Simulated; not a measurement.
# Ho2Ta2O8, PBE: a self-consistent calculation at fixed positions

Program: an electronic-structure code (development build), plane waves with its own PAW datasets. The cell matches entry 7707608 of the Crystallography Open Database, at 0.998 times its volume per atom.

## Input

Lengths are in Å, energies in eV and positions fractional. Keys for the starting density, mixing and convergence are left out.

```yaml
crystal:
  lattice:
    - [5.110983, 0.0, 0.0]
    - [0.0, 5.451708, 0.0]
    - [-0.597069, 0.0, 5.264597]
  atoms:
    - { symbol: Ho, position: [0.5, 0.73345, 0.25] }
    - { symbol: Ho, position: [0.5, 0.26655, 0.75] }
    - { symbol: Ta, position: [0.0, 0.1945, 0.25] }
    - { symbol: Ta, position: [0.0, 0.8055, 0.75] }
    - { symbol: O, position: [0.2491, 0.4171, 0.3987] }
    - { symbol: O, position: [0.7509, 0.4171, 0.1013] }
    - { symbol: O, position: [0.7509, 0.5829, 0.6013] }
    - { symbol: O, position: [0.2491, 0.5829, 0.8987] }
    - { symbol: O, position: [0.2316, 0.0617, 0.0041] }
    - { symbol: O, position: [0.7684, 0.0617, 0.4959] }
    - { symbol: O, position: [0.7684, 0.9383, 0.9959] }
    - { symbol: O, position: [0.2316, 0.9383, 0.5041] }
kpoints:
  mp_grid: { grid: [4, 4, 4], shift: [0.5, 0.5, 0.0] }
magnetization:
  spin_polarized: false
scf:
  occupations: { method: fermi_dirac }
  lower_state_search: "off"
hamiltonian:
  pseudopotentials: { kind: paw }
  xc: pbe
basis:
  ecutwfc: 420
```

## Result

- Free energy: -47054.3437 eV per cell, -3921.1953 eV per atom (its zero depends on the PAW datasets)
- Energy extrapolated to zero smearing: -47053.6018 eV per cell
- Valence electrons: 116
- k-points at the start of the run: 16
- Spin: not polarised

Electrons near each atom are the smooth valence density's integral over a sphere (radii in Å: Ho 1.40, Ta 1.40, O 0.95). The spheres may overlap, only waves up to 11 Å⁻¹ are summed, and the values aren't ionic charges.

| Atom | Electrons |
|---|---|
| Ho 1 | 18.96 |
| Ho 2 | 18.96 |
| Ta 3 | 11.99 |
| Ta 4 | 11.99 |
| O 5 | 5.78 |
| O 6 | 5.78 |
| O 7 | 5.78 |
| O 8 | 5.78 |
| O 9 | 5.78 |
| O 10 | 5.78 |
| O 11 | 5.78 |
| O 12 | 5.78 |

Long-wave Fourier components of the smooth valence density, as its integral over the cell times exp(-iG·r), in electrons:

| h k l | d, Å | Re | Im |
|---|---|---|---|
| 0 1 0 | 5.452 | 4.40 | 0.00 |
| 1 0 0 | 5.078 | -12.8 | 0.00 |
| 0 1 1 | 3.787 | 9.39 | 0.00 |
| 0 1 -1 | 3.787 | -9.39 | 0.00 |
| 1 1 0 | 3.716 | 10.6 | 0.00 |
| 1 -1 0 | 3.716 | 10.6 | 0.00 |
| 1 1 -1 | 3.161 | 41.1 | 0.00 |
| 1 -1 -1 | 3.161 | -41.1 | 0.00 |
| 1 1 1 | 2.924 | -37.7 | 0.00 |
| 1 -1 1 | 2.924 | 37.7 | 0.00 |
| 0 2 0 | 2.726 | -12.9 | 0.00 |
| 0 0 2 | 2.632 | -14.2 | 0.00 |
| 2 0 0 | 2.539 | 2.71 | 0.00 |
| 1 0 -2 | 2.453 | 0.89 | 0.00 |

This state isn't known to be the ground state.
